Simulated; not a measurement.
# BeSi, BLYP: a self-consistent calculation at fixed positions

Program: an electronic-structure code (development build), plane waves with its own PAW datasets. The cell is a known structure type with other elements put in, at an estimated volume. It was generated, and needn't be a real material.

## Input

Lengths are in Å, energies in eV and positions fractional. Keys for the starting density, mixing and convergence are left out.

```yaml
crystal:
  lattice:
    - [2.835119, 0.0, 0.0]
    - [0.0, 2.835119, 0.0]
    - [0.0, 0.0, 2.835119]
  atoms:
    - { symbol: Be, position: [0.0, 0.0, 0.0] }
    - { symbol: Si, position: [0.5, 0.5, 0.5] }
kpoints:
  mp_grid: { grid: [6, 6, 6], shift: [0.0, 0.0, 0.0] }
magnetization:
  spin_polarized: false
scf:
  occupations: { method: fermi_dirac, width: 0.0379 }
  lower_state_search: "off"
hamiltonian:
  pseudopotentials: { kind: paw }
  xc: blyp
basis:
  ecutwfc: 420
```

## Result

- Free energy: -730.6978 eV per cell, -365.3489 eV per atom (its zero depends on the PAW datasets)
- Energy extrapolated to zero smearing: -730.6902 eV per cell
- Valence electrons: 6
- k-points at the start of the run: 20
- Spin: not polarised

Electrons near each atom are the smooth valence density's integral over a sphere (radii in Å: Be 1.31, Si 1.40). The spheres may overlap, only waves up to 11 Å⁻¹ are summed, and the values aren't ionic charges.

| Atom | Electrons |
|---|---|
| Be 1 | 2.10 |
| Si 2 | 3.51 |

Long-wave Fourier components of the smooth valence density, as its integral over the cell times exp(-iG·r), in electrons:

| h k l | d, Å | Re | Im |
|---|---|---|---|
| 0 0 1 | 2.835 | -0.42 | 0.00 |
| 0 1 0 | 2.835 | -0.42 | 0.00 |
| 1 0 0 | 2.835 | -0.42 | 0.00 |
| 0 1 1 | 2.005 | 0.06 | 0.00 |
| 0 1 -1 | 2.005 | 0.06 | 0.00 |
| 1 0 1 | 2.005 | 0.06 | 0.00 |
| 1 0 -1 | 2.005 | 0.06 | 0.00 |
| 1 1 0 | 2.005 | 0.06 | 0.00 |
| 1 -1 0 | 2.005 | 0.06 | 0.00 |
| 1 1 1 | 1.637 | 0.10 | 0.00 |
| 1 1 -1 | 1.637 | 0.10 | 0.00 |
| 1 -1 1 | 1.637 | 0.10 | 0.00 |
| 1 -1 -1 | 1.637 | 0.10 | 0.00 |
| 0 0 2 | 1.418 | -0.22 | 0.00 |

This state isn't known to be the ground state.
